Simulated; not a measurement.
# Ag4Eu2, PBE +U: a self-consistent calculation at fixed positions

Program: an electronic-structure code (development build), plane waves with its own PAW datasets. The cell is strained, with displaced atoms. It was generated, and needn't be a real material.

## Input

Lengths are in Å, energies in eV and positions fractional. Keys for the starting density, mixing and convergence are left out.

```yaml
crystal:
  lattice:
    - [-2.34066, 3.781413, 4.118132]
    - [4.850238, 0.119254, -0.011037]
    - [2.528536, 3.875068, -4.094653]
  atoms:
    - { symbol: Ag, position: [0.883222, 0.325174, 0.242403] }
    - { symbol: Ag, position: [0.261101, 0.335917, 0.592291] }
    - { symbol: Ag, position: [0.103854, 0.648506, 0.772831] }
    - { symbol: Ag, position: [0.742887, 0.663954, 0.377346] }
    - { symbol: Eu, position: [0.313256, 0.039663, 0.217691] }
    - { symbol: Eu, position: [0.704683, 0.938389, 0.812499] }
kpoints:
  mp_grid: { grid: [3, 4, 3], shift: [0.5, 0.0, 0.5] }
magnetization:
  spin_polarized: true
scf:
  occupations: { method: methfessel_paxton, width: 0.0641 }
hamiltonian:
  pseudopotentials: { kind: paw }
  xc: pbe
  hubbard:
    projectors: all-electron-ortho-atomic
    sites: [{ species: Eu, l: f, u: 4.05, j: 0.76 }]
basis:
  ecutwfc: 420
```

## Result

- Free energy: -47896.4995 eV per cell, -7982.7499 eV per atom (its zero depends on the PAW datasets)
- Energy extrapolated to zero smearing: -47896.4996 eV per cell
- Valence electrons: 110
- k-points at the start of the run: 19
- Spin: collinear
- Total spin moment of the cell: about 14.2 μB

Electrons near each atom are the smooth valence density's integral over a sphere (radii in Å: Ag 1.40, Eu 1.40). The spheres may overlap, only waves up to 11 Å⁻¹ are summed, and the values aren't ionic charges. The spin moments are the program's own, from other spheres that don't overlap.

| Atom | Electrons | Spin moment, μB |
|---|---|---|
| Ag 1 | 18.13 | -0.01 |
| Ag 2 | 18.07 | -0.01 |
| Ag 3 | 18.06 | -0.01 |
| Ag 4 | 18.12 | -0.01 |
| Eu 5 | 14.80 | 6.90 |
| Eu 6 | 14.80 | 6.90 |

Long-wave Fourier components of the smooth valence density, as its integral over the cell times exp(-iG·r), in electrons:

| h k l | d, Å | Re | Im |
|---|---|---|---|
| 1 0 0 | 5.612 | 14.5 | 1.60 |
| 0 0 1 | 5.576 | -14.7 | -3.43 |
| 0 1 1 | 4.188 | 0.66 | 1.80 |
| 1 -1 -1 | 4.181 | -1.25 | 0.55 |
| 0 1 0 | 4.163 | -8.42 | 0.28 |
| 1 0 -1 | 4.101 | -14.9 | 1.14 |
| 1 -1 0 | 4.006 | -2.41 | 0.92 |
| 1 0 1 | 3.825 | 17.3 | 5.01 |
| 1 -1 -2 | 2.931 | 26.3 | 3.20 |
| 1 1 0 | 2.929 | -28.8 | 0.55 |
| 1 1 1 | 2.883 | -34.2 | 0.25 |
| 0 1 2 | 2.879 | -32.1 | -2.36 |
| 2 -1 -1 | 2.876 | -26.5 | 3.96 |
| 0 1 -1 | 2.855 | 26.5 | 4.61 |

This state isn't known to be the ground state.
